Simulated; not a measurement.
# Pr2Lu2Se6, PBE: a self-consistent calculation at fixed positions

Program: an electronic-structure code (development build), plane waves with its own PAW datasets. The cell is a known structure type with other elements put in, then strained and with its atoms displaced. It was generated, and needn't be a real material.

## Input

Lengths are in Å, energies in eV and positions fractional. Keys for the starting density, mixing and convergence are left out.

```yaml
crystal:
  lattice:
    - [3.868748, 0.066793, 0.03843]
    - [1.825676, -6.20726, 0.06405]
    - [-0.094841, 0.067991, -9.877439]
  atoms:
    - { symbol: Pr, position: [0.713236, 0.52504, 0.744221] }
    - { symbol: Pr, position: [0.219996, 0.517594, 0.239182] }
    - { symbol: Lu, position: [0.99876, 0.015701, 0.990427] }
    - { symbol: Lu, position: [0.031166, 0.979174, 0.477048] }
    - { symbol: Se, position: [0.3529, 0.278659, 0.919837] }
    - { symbol: Se, position: [0.651257, 0.737047, 0.438192] }
    - { symbol: Se, position: [0.675579, 0.724827, 0.083875] }
    - { symbol: Se, position: [0.344202, 0.29936, 0.547376] }
    - { symbol: Se, position: [0.084957, 0.825074, 0.753637] }
    - { symbol: Se, position: [0.885547, 0.20935, 0.245483] }
kpoints:
  mp_grid: { grid: [5, 3, 2], shift: [0.0, 0.5, 0.0] }
magnetization:
  spin_polarized: false
scf:
  occupations: { method: fermi_dirac }
  lower_state_search: "off"
hamiltonian:
  pseudopotentials: { kind: paw }
  xc: pbe
basis:
  ecutwfc: 420
```

## Result

- Free energy: -76163.6214 eV per cell, -7616.3621 eV per atom (its zero depends on the PAW datasets)
- Energy extrapolated to zero smearing: -76163.1449 eV per cell
- Valence electrons: 172
- k-points at the start of the run: 16
- Spin: not polarised

Electrons near each atom are the smooth valence density's integral over a sphere (radii in Å: Pr 1.40, Lu 1.40, Se 1.40). The spheres may overlap, only waves up to 11 Å⁻¹ are summed, and the values aren't ionic charges.

| Atom | Electrons |
|---|---|
| Pr 1 | 10.48 |
| Pr 2 | 10.55 |
| Lu 3 | 23.04 |
| Lu 4 | 23.11 |
| Se 5 | 15.25 |
| Se 6 | 15.36 |
| Se 7 | 15.23 |
| Se 8 | 15.10 |
| Se 9 | 15.33 |
| Se 10 | 15.30 |

Long-wave Fourier components of the smooth valence density, as its integral over the cell times exp(-iG·r), in electrons:

| h k l | d, Å | Re | Im |
|---|---|---|---|
| 0 0 1 | 9.875 | -0.82 | -3.60 |
| 0 1 0 | 6.237 | 23.8 | 2.99 |
| 0 1 -1 | 5.309 | 4.38 | -5.43 |
| 0 1 1 | 5.239 | -1.89 | -5.04 |
| 0 0 2 | 4.938 | 31.0 | 8.10 |
| 0 1 -2 | 3.899 | 33.5 | -12.8 |
| 0 1 2 | 3.844 | 41.7 | 8.73 |
| 1 0 0 | 3.730 | 30.4 | -0.85 |
| 1 1 0 | 3.657 | 23.0 | 0.32 |
| 1 0 -1 | 3.507 | -13.9 | 7.65 |
| 1 0 1 | 3.473 | 19.9 | 1.34 |
| 1 1 -1 | 3.456 | 13.9 | -1.94 |
| 1 1 1 | 3.404 | -12.6 | 1.90 |
| 0 0 3 | 3.292 | -12.3 | -6.13 |

This state isn't known to be the ground state.
